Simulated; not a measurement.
# PCa3Br3, r2SCAN: a self-consistent calculation at fixed positions

Program: an electronic-structure code (development build), plane waves with its own PAW datasets. The cell is a known structure type with other elements put in, then strained and with its atoms displaced. It was generated, and needn't be a real material.

## Input

Lengths are in Å, energies in eV and positions fractional. Keys for the starting density, mixing and convergence are left out.

```yaml
crystal:
  lattice:
    - [5.935339, 0.002867, 0.115617]
    - [0.002867, 5.84202, -0.103144]
    - [0.115617, -0.103144, 5.916096]
  atoms:
    - { symbol: P, position: [0.90563, 0.015971, 0.0405] }
    - { symbol: Ca, position: [0.487562, 0.054625, 0.979066] }
    - { symbol: Ca, position: [0.038637, 0.422409, 0.9608] }
    - { symbol: Ca, position: [0.009702, 0.029425, 0.519143] }
    - { symbol: Br, position: [0.920372, 0.500798, 0.596665] }
    - { symbol: Br, position: [0.57929, 0.974721, 0.490279] }
    - { symbol: Br, position: [0.462721, 0.506727, 0.962385] }
kpoints:
  mp_grid: { grid: [3, 3, 3], shift: [0.5, 0.0, 0.5] }
magnetization:
  spin_polarized: false
scf:
  occupations: { method: gaussian, width: 0.0673 }
  lower_state_search: "off"
hamiltonian:
  pseudopotentials: { kind: paw }
  xc: r2scan
basis:
  ecutwfc: 500
```

## Result

- Free energy: -14613.1861 eV per cell, -2087.5980 eV per atom (its zero depends on the PAW datasets)
- Energy extrapolated to zero smearing: -14613.1861 eV per cell
- Valence electrons: 56
- k-points at the start of the run: 14
- Spin: not polarised

Electrons near each atom are the smooth valence density's integral over a sphere (radii in Å: P 1.39, Ca 1.40, Br 1.40). The spheres may overlap, only waves up to 11 Å⁻¹ are summed, and the values aren't ionic charges.

| Atom | Electrons |
|---|---|
| P 1 | 4.55 |
| Ca 2 | 8.52 |
| Ca 3 | 8.79 |
| Ca 4 | 8.44 |
| Br 5 | 6.28 |
| Br 6 | 6.19 |
| Br 7 | 6.23 |

Long-wave Fourier components of the smooth valence density, as its integral over the cell times exp(-iG·r), in electrons:

| h k l | d, Å | Re | Im |
|---|---|---|---|
| 1 0 0 | 5.932 | 5.93 | 3.42 |
| 0 0 1 | 5.910 | 7.23 | 7.25 |
| 0 1 0 | 5.839 | 6.81 | -7.37 |
| 1 0 1 | 4.271 | -8.00 | -2.65 |
| 0 1 -1 | 4.229 | -9.47 | -0.62 |
| 1 1 0 | 4.166 | -7.60 | 0.21 |
| 1 -1 0 | 4.157 | -5.34 | 6.68 |
| 1 0 -1 | 4.107 | -8.12 | -7.40 |
| 0 1 1 | 4.083 | -6.94 | -9.53 |
| 1 -1 1 | 3.487 | -4.92 | -0.08 |
| 1 1 1 | 3.409 | -4.79 | 0.70 |
| 1 1 -1 | 3.401 | -7.70 | 6.53 |
| 1 -1 -1 | 3.320 | -6.08 | 4.76 |
| 2 0 0 | 2.966 | 22.3 | 0.55 |

This state isn't known to be the ground state.
